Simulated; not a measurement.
# Si4Nb4Ir4, PBEsol with spin-orbit coupling: a self-consistent calculation at fixed positions

Program: an electronic-structure code (development build), plane waves with its own PAW datasets. The cell matches entry 7222610 of the Crystallography Open Database, at 1.038 times its volume per atom.

## Input

Lengths are in Å, energies in eV and positions fractional. Keys for the starting density, mixing and convergence are left out.

```yaml
crystal:
  lattice:
    - [6.493216, 0.0, 0.0]
    - [0.0, 3.842446, 0.0]
    - [0.0, 0.0, 7.368368]
  atoms:
    - { symbol: Si, position: [0.7296, 0.25, 0.3745] }
    - { symbol: Si, position: [0.7704, 0.75, 0.8745] }
    - { symbol: Si, position: [0.2296, 0.25, 0.1255] }
    - { symbol: Si, position: [0.2704, 0.75, 0.6255] }
    - { symbol: Nb, position: [0.976, 0.25, 0.6723] }
    - { symbol: Nb, position: [0.524, 0.75, 0.1723] }
    - { symbol: Nb, position: [0.476, 0.25, 0.8277] }
    - { symbol: Nb, position: [0.024, 0.75, 0.3277] }
    - { symbol: Ir, position: [0.35432, 0.25, 0.43691] }
    - { symbol: Ir, position: [0.14568, 0.75, 0.93691] }
    - { symbol: Ir, position: [0.85432, 0.25, 0.06309] }
    - { symbol: Ir, position: [0.64568, 0.75, 0.56309] }
kpoints:
  mp_grid: { grid: [3, 5, 3], shift: [0.5, 0.0, 0.5] }
magnetization:
  noncollinear: true
  spin_orbit: true
scf:
  occupations: { method: fermi_dirac, width: 0.0273 }
hamiltonian:
  pseudopotentials: { kind: paw_fr }
  xc: pbesol
basis:
  ecutwfc: 420
```

## Result

- Free energy: -67803.3323 eV per cell, -5650.2777 eV per atom (its zero depends on the PAW datasets)
- Energy extrapolated to zero smearing: -67803.3269 eV per cell
- Valence electrons: 136
- k-points at the start of the run: 12
- Spin: spinor wavefunctions, with every site's spin moment under 0.01 μB

Electrons near each atom are the smooth valence density's integral over a sphere (radii in Å: Si 1.40, Nb 1.40, Ir 1.40). The spheres may overlap, only waves up to 11 Å⁻¹ are summed, and the values aren't ionic charges.

| Atom | Electrons |
|---|---|
| Si 1 | 4.08 |
| Si 2 | 4.08 |
| Si 3 | 4.08 |
| Si 4 | 4.08 |
| Nb 5 | 11.28 |
| Nb 6 | 11.28 |
| Nb 7 | 11.28 |
| Nb 8 | 11.28 |
| Ir 9 | 16.27 |
| Ir 10 | 16.27 |
| Ir 11 | 16.27 |
| Ir 12 | 16.27 |

Long-wave Fourier components of the smooth valence density, as its integral over the cell times exp(-iG·r), in electrons:

| h k l | d, Å | Re | Im |
|---|---|---|---|
| 1 0 1 | 4.872 | 13.3 | 0.00 |
| 1 0 -1 | 4.872 | 13.3 | 0.00 |
| 0 0 2 | 3.684 | 14.7 | 0.00 |
| 0 1 1 | 3.407 | 5.71 | 0.00 |
| 0 1 -1 | 3.407 | -5.71 | 0.00 |
| 2 0 0 | 3.247 | 11.8 | 0.00 |
| 1 0 2 | 3.204 | 22.4 | 0.00 |
| 1 0 -2 | 3.204 | -22.4 | 0.00 |
| 1 1 1 | 3.017 | 24.3 | 0.00 |
| 1 1 -1 | 3.017 | 24.3 | 0.00 |
| 1 -1 1 | 3.017 | -24.3 | 0.00 |
| 1 -1 -1 | 3.017 | -24.3 | 0.00 |
| 2 0 1 | 2.971 | 6.97 | 0.00 |
| 2 0 -1 | 2.971 | -6.97 | 0.00 |

This state isn't known to be the ground state.
